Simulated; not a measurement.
# N4W3, PBE: a self-consistent calculation at fixed positions

Program: an electronic-structure code (development build), plane waves with its own PAW datasets. The cell is strained, with displaced atoms. It was generated, and needn't be a real material.

## Input

Lengths are in Å, energies in eV and positions fractional. Keys for the starting density, mixing and convergence are left out.

```yaml
crystal:
  lattice:
    - [4.029507, 0.023517, 0.061799]
    - [0.023517, 4.089919, 0.067127]
    - [0.061799, 0.067127, 4.117495]
  atoms:
    - { symbol: "N", position: [0.493403, 0.501974, 0.506736] }
    - { symbol: "N", position: [0.508047, 0.001823, 0.995673] }
    - { symbol: "N", position: [0.010389, 0.501129, 0.995119] }
    - { symbol: "N", position: [0.9977, 0.002709, 0.492182] }
    - { symbol: W, position: [0.502892, 0.499984, 0.00503] }
    - { symbol: W, position: [0.000108, 0.493323, 0.50313] }
    - { symbol: W, position: [0.490937, 0.997842, 0.507311] }
kpoints:
  mp_grid: { grid: [5, 5, 5], shift: [0.0, 0.5, 0.0] }
magnetization:
  spin_polarized: false
scf:
  occupations: { method: fermi_dirac }
  lower_state_search: "off"
hamiltonian:
  pseudopotentials: { kind: paw }
  xc: pbe
basis:
  ecutwfc: 420
```

## Result

- Free energy: -32689.8543 eV per cell, -4669.9792 eV per atom (its zero depends on the PAW datasets)
- Energy extrapolated to zero smearing: -32689.8032 eV per cell
- Valence electrons: 62
- k-points at the start of the run: 63
- Spin: not polarised

Electrons near each atom are the smooth valence density's integral over a sphere (radii in Å: N 1.02, W 1.40). The spheres may overlap, only waves up to 11 Å⁻¹ are summed, and the values aren't ionic charges.

| Atom | Electrons |
|---|---|
| N 1 | 5.54 |
| N 2 | 5.16 |
| N 3 | 5.20 |
| N 4 | 5.21 |
| W 5 | 13.45 |
| W 6 | 13.48 |
| W 7 | 13.45 |

Long-wave Fourier components of the smooth valence density, as its integral over the cell times exp(-iG·r), in electrons:

| h k l | d, Å | Re | Im |
|---|---|---|---|
| 0 0 1 | 4.114 | -9.48 | 0.54 |
| 0 1 0 | 4.088 | -9.48 | -0.32 |
| 1 0 0 | 4.028 | -9.34 | -0.55 |
| 0 1 1 | 2.948 | -7.16 | 0.31 |
| 1 0 1 | 2.922 | -7.08 | 0.33 |
| 1 1 0 | 2.885 | -6.94 | -0.39 |
| 0 1 -1 | 2.854 | -6.86 | 0.10 |
| 1 -1 0 | 2.854 | -6.87 | 0.48 |
| 1 0 -1 | 2.836 | -6.86 | 0.81 |
| 1 1 1 | 2.413 | 5.45 | 0.10 |
| 1 -1 -1 | 2.346 | 5.09 | 0.62 |
| 1 -1 1 | 2.344 | 5.07 | -0.76 |
| 1 1 -1 | 2.314 | 4.90 | 1.45 |
| 0 0 2 | 2.057 | 21.2 | -0.52 |

This state isn't known to be the ground state.
